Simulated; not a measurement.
# CaZrO3, PBE: a self-consistent calculation at fixed positions

Program: an electronic-structure code (development build), plane waves with its own PAW datasets. The cell is strained, with displaced atoms. It was generated, and needn't be a real material.

## Input

Lengths are in Å, energies in eV and positions fractional. Keys for the starting density, mixing and convergence are left out.

```yaml
crystal:
  lattice:
    - [4.112004, 0.007641, 0.001977]
    - [0.007641, 4.133448, 0.004167]
    - [0.001977, 0.004167, 4.130871]
  atoms:
    - { symbol: Ca, position: [0.978418, 0.021269, 0.997316] }
    - { symbol: Zr, position: [0.515709, 0.509205, 0.514327] }
    - { symbol: O, position: [0.483107, 0.473137, 0.993576] }
    - { symbol: O, position: [0.038206, 0.541945, 0.477258] }
    - { symbol: O, position: [0.476254, 0.012499, 0.506232] }
kpoints:
  mp_grid: { grid: [5, 4, 4], shift: [0.0, 0.5, 0.5] }
magnetization:
  spin_polarized: false
scf:
  occupations: { method: fermi_dirac }
  lower_state_search: "off"
hamiltonian:
  pseudopotentials: { kind: paw }
  xc: pbe
basis:
  ecutwfc: 420
```

## Result

- Free energy: -7710.8371 eV per cell, -1542.1674 eV per atom (its zero depends on the PAW datasets)
- Energy extrapolated to zero smearing: -7710.8371 eV per cell
- Valence electrons: 40
- k-points at the start of the run: 40
- Spin: not polarised

Electrons near each atom are the smooth valence density's integral over a sphere (radii in Å: Ca 1.40, Zr 1.40, O 0.95). The spheres may overlap, only waves up to 11 Å⁻¹ are summed, and the values aren't ionic charges.

| Atom | Electrons |
|---|---|
| Ca 1 | 8.24 |
| Zr 2 | 10.66 |
| O 3 | 5.73 |
| O 4 | 5.74 |
| O 5 | 5.72 |

Long-wave Fourier components of the smooth valence density, as the integral over the cell of the density times exp(-iG·r), in electrons:

| h k l | d, Å | Re | Im |
|---|---|---|---|
| 0 1 0 | 4.133 | -6.03 | -0.41 |
| 0 0 1 | 4.131 | -6.15 | 0.49 |
| 1 0 0 | 4.112 | -6.31 | -0.92 |
| 0 1 1 | 2.925 | 6.68 | -2.45 |
| 1 1 0 | 2.921 | 6.99 | 2.20 |
| 0 1 -1 | 2.919 | 6.26 | -2.81 |
| 1 0 1 | 2.916 | 6.52 | 0.01 |
| 1 0 -1 | 2.913 | 6.86 | 2.83 |
| 1 -1 0 | 2.910 | 6.53 | -0.20 |
| 1 1 1 | 2.387 | 11.1 | 1.12 |
| 1 1 -1 | 2.382 | 10.6 | -0.77 |
| 1 -1 -1 | 2.380 | 11.1 | 1.05 |
| 1 -1 1 | 2.378 | 11.1 | 3.08 |
| 0 2 0 | 2.067 | 15.9 | -2.44 |

This state isn't known to be the ground state.
